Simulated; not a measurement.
# PbAuYb, PBE: a self-consistent calculation at fixed positions

Program: an electronic-structure code (development build), plane waves with its own PAW datasets. The cell is a known structure type with other elements put in, then strained and with its atoms displaced. It was generated, and needn't be a real material.

## Input

Lengths are in Å, energies in eV and positions fractional. Keys for the starting density, mixing and convergence are left out.

```yaml
crystal:
  lattice:
    - [-0.018079, 3.181182, 3.273448]
    - [3.29549, -0.103419, 3.358787]
    - [3.254741, 3.225773, -0.06267]
  atoms:
    - { symbol: Pb, position: [0.00465, 0.024675, 0.966084] }
    - { symbol: Au, position: [0.23244, 0.225491, 0.287182] }
    - { symbol: Yb, position: [0.45399, 0.511354, 0.525276] }
kpoints:
  mp_grid: { grid: [5, 5, 5], shift: [0.0, 0.0, 0.0] }
magnetization:
  spin_polarized: false
scf:
  occupations: { method: fermi_dirac }
  lower_state_search: "off"
hamiltonian:
  pseudopotentials: { kind: paw }
  xc: pbe
basis:
  ecutwfc: 420
```

## Result

- Free energy: -38851.8013 eV per cell, -12950.6004 eV per atom (its zero depends on the PAW datasets)
- Energy extrapolated to zero smearing: -38851.7291 eV per cell
- Valence electrons: 57
- k-points at the start of the run: 63
- Spin: not polarised

Electrons near each atom are the smooth valence density's integral over a sphere (radii in Å: Pb 1.40, Au 1.40, Yb 1.40). The spheres may overlap, only waves up to 11 Å⁻¹ are summed, and the values aren't ionic charges.

| Atom | Electrons |
|---|---|
| Pb 1 | 12.27 |
| Au 2 | 18.12 |
| Yb 3 | 22.16 |

Long-wave Fourier components of the smooth valence density, as its integral over the cell times exp(-iG·r), in electrons:

| h k l | d, Å | Re | Im |
|---|---|---|---|
| 0 1 0 | 3.893 | -7.18 | -14.1 |
| 0 0 1 | 3.829 | -12.5 | -8.71 |
| 1 0 0 | 3.762 | -6.98 | -19.3 |
| 1 1 1 | 3.733 | -9.63 | 13.0 |
| 1 1 0 | 3.345 | 12.9 | -1.08 |
| 0 1 1 | 3.284 | 12.4 | -2.45 |
| 1 0 1 | 3.252 | 12.6 | 5.25 |
| 0 1 -1 | 2.386 | 27.6 | 2.67 |
| 1 2 1 | 2.351 | 28.1 | 0.78 |
| 1 0 -1 | 2.336 | 26.0 | 7.68 |
| 1 -1 0 | 2.332 | 27.1 | 5.15 |
| 1 1 2 | 2.291 | 27.0 | -1.85 |
| 2 1 1 | 2.281 | 26.5 | 5.82 |
| 1 2 0 | 2.041 | -10.9 | 3.32 |

This state isn't known to be the ground state.
